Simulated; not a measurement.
# STl, a composed functional: a self-consistent calculation at fixed positions

Program: an electronic-structure code (development build), plane waves with its own PAW datasets. The system is an isolated atom, molecule or cluster in a periodic box.

## Input

Lengths are in Å, energies in eV and positions fractional. Keys for the starting density, mixing and convergence are left out.

```yaml
crystal:
  lattice:
    - [11.896107, 0.0, 0.0]
    - [0.0, 10.967171, 0.0]
    - [0.0, 0.0, 11.492686]
  atoms:
    - { symbol: S, position: [0.416305063, 0.537978935, 0.551985207], spin: 0.5 }
    - { symbol: Tl, position: [0.583694937, 0.462021065, 0.448014793], spin: 0.5 }
kpoints:
  mp_grid: { grid: [1, 1, 1], shift: [0.0, 0.0, 0.0] }
magnetization:
  spin_polarized: true
scf:
  occupations: { method: cold, width: 0.0184 }
hamiltonian:
  pseudopotentials: { kind: paw }
  xc: { exchange: r2scan, correlation: pbesol }
basis:
  ecutwfc: 500
```

## Result

- Free energy: -12379.4734 eV per cell, -6189.7367 eV per atom (its zero depends on the PAW datasets)
- Energy extrapolated to zero smearing: -12379.4734 eV per cell
- Valence electrons: 19
- k-points at the start of the run: 1
- Spin: collinear
- Total spin moment of the cell: about 1.0 μB

Electrons near each atom are the smooth valence density's integral over a sphere (radii in Å: S 1.32, Tl 1.40). The spheres may overlap, only waves up to 11 Å⁻¹ are summed, and the values aren't ionic charges. The spin moments are the program's own, from other spheres that don't overlap.

| Atom | Electrons | Spin moment, μB |
|---|---|---|
| S 1 | 5.07 | 0.60 |
| Tl 2 | 11.24 | 0.01 |

Long-wave Fourier components of the smooth valence density, as its integral over the cell times exp(-iG·r), in electrons:

| h k l | d, Å | Re | Im |
|---|---|---|---|
| 1 0 0 | 11.896 | -15.6 | 3.14 |
| 0 0 1 | 11.493 | -17.0 | -2.02 |
| 0 1 0 | 10.967 | -17.4 | -1.48 |
| 1 0 1 | 8.265 | 16.9 | -1.22 |
| 1 0 -1 | 8.265 | 11.1 | -4.53 |
| 1 1 0 | 8.063 | 16.5 | -1.72 |
| 1 -1 0 | 8.063 | 12.2 | -4.18 |
| 0 1 1 | 7.934 | 14.4 | 3.23 |
| 0 1 -1 | 7.934 | 16.9 | -0.54 |
| 1 1 1 | 6.601 | -16.4 | -0.23 |
| 1 1 -1 | 6.601 | -13.2 | 3.42 |
| 1 -1 1 | 6.601 | -14.6 | 2.56 |
| 1 -1 -1 | 6.601 | -7.32 | 5.10 |
| 2 0 0 | 5.948 | 7.65 | -4.92 |

This state isn't known to be the ground state.
